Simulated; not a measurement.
# Li6Pr2Tl4, PBE: a self-consistent calculation at fixed positions

Program: an electronic-structure code (development build), plane waves with its own PAW datasets. The cell is a known structure type with other elements put in, at an estimated volume. It was generated, and needn't be a real material.

## Input

Lengths are in Å, energies in eV and positions fractional. Keys for the starting density, mixing and convergence are left out.

```yaml
crystal:
  lattice:
    - [2.30702706, 3.99588471, 7.35033797]
    - [-2.30702706, 3.99588471, 0.0]
    - [2.30702706, 3.99588471, -7.35033797]
  atoms:
    - { symbol: Li, position: [0.48865, 0.3334, 0.84465], spin: 0.0 }
    - { symbol: Li, position: [0.98865, 0.3334, 0.34465], spin: 0.0 }
    - { symbol: Li, position: [0.01135, 0.6666, 0.65535], spin: 0.0 }
    - { symbol: Li, position: [0.51135, 0.6666, 0.15535], spin: 0.0 }
    - { symbol: Li, position: [0.25, 0.0, 0.75], spin: 0.0 }
    - { symbol: Li, position: [0.75, 0.0, 0.25], spin: 0.0 }
    - { symbol: Pr, position: [0.0, 0.0, 0.0], spin: 2.0 }
    - { symbol: Pr, position: [0.5, 0.0, 0.5], spin: -2.0 }
    - { symbol: Tl, position: [0.292745, 0.3334, 0.040555], spin: 0.0 }
    - { symbol: Tl, position: [0.792745, 0.3334, 0.540555], spin: 0.0 }
    - { symbol: Tl, position: [0.207255, 0.6666, 0.459445], spin: 0.0 }
    - { symbol: Tl, position: [0.707255, 0.6666, 0.959445], spin: 0.0 }
kpoints:
  mp_grid: { grid: [3, 5, 3], shift: [0.0, 0.5, 0.0] }
magnetization:
  spin_polarized: true
scf:
  occupations: { method: fermi_dirac }
hamiltonian:
  pseudopotentials: { kind: paw }
  xc: pbe
basis:
  ecutwfc: 420
```

## Result

- Free energy: -60876.5318 eV per cell, -5073.0443 eV per atom (its zero depends on the PAW datasets)
- Energy extrapolated to zero smearing: -60876.2566 eV per cell
- Valence electrons: 96
- k-points at the start of the run: 23
- Spin: collinear
- Total spin moment of the cell: about 0.0 μB

Electrons near each atom are the smooth valence density's integral over a sphere (radii in Å: Li 1.40, Pr 1.40, Tl 1.40). The spheres may overlap, only waves up to 11 Å⁻¹ are summed, and the values aren't ionic charges. The spin moments are the program's own, from other spheres that don't overlap.

| Atom | Electrons | Spin moment, μB |
|---|---|---|
| Li 1 | 2.74 | 0.00 |
| Li 2 | 2.74 | 0.00 |
| Li 3 | 2.74 | 0.00 |
| Li 4 | 2.74 | 0.00 |
| Li 5 | 2.59 | 0.00 |
| Li 6 | 2.59 | 0.00 |
| Pr 7 | 10.41 | 2.28 |
| Pr 8 | 10.41 | -2.28 |
| Tl 9 | 11.40 | 0.00 |
| Tl 10 | 11.40 | 0.00 |
| Tl 11 | 11.40 | 0.00 |
| Tl 12 | 11.40 | 0.00 |

Long-wave Fourier components of the smooth valence density, as its integral over the cell times exp(-iG·r), in electrons:

| h k l | d, Å | Re | Im |
|---|---|---|---|
| 1 0 -1 | 7.350 | 9.42 | 0.00 |
| 0 1 0 | 3.996 | -2.34 | 0.00 |
| 1 0 1 | 3.996 | -2.33 | 0.00 |
| 1 1 1 | 3.996 | -2.33 | 0.00 |
| 2 0 -2 | 3.675 | -17.0 | 0.00 |
| 1 1 -1 | 3.511 | -10.1 | 0.00 |
| 1 -1 -1 | 3.511 | 34.5 | 0.00 |
| 0 0 2 | 3.511 | 34.6 | 0.00 |
| 2 0 0 | 3.511 | -10.1 | 0.00 |
| 0 1 2 | 3.511 | -10.1 | 0.00 |
| 2 1 0 | 3.511 | 34.6 | 0.00 |
| 1 0 -3 | 2.705 | 31.3 | 0.00 |
| 2 1 -2 | 2.705 | 20.7 | 0.00 |
| 2 -1 -2 | 2.705 | 31.3 | 0.00 |

This state isn't known to be the ground state. An open f shell has many self-consistent states, and a run often ends in a higher one.
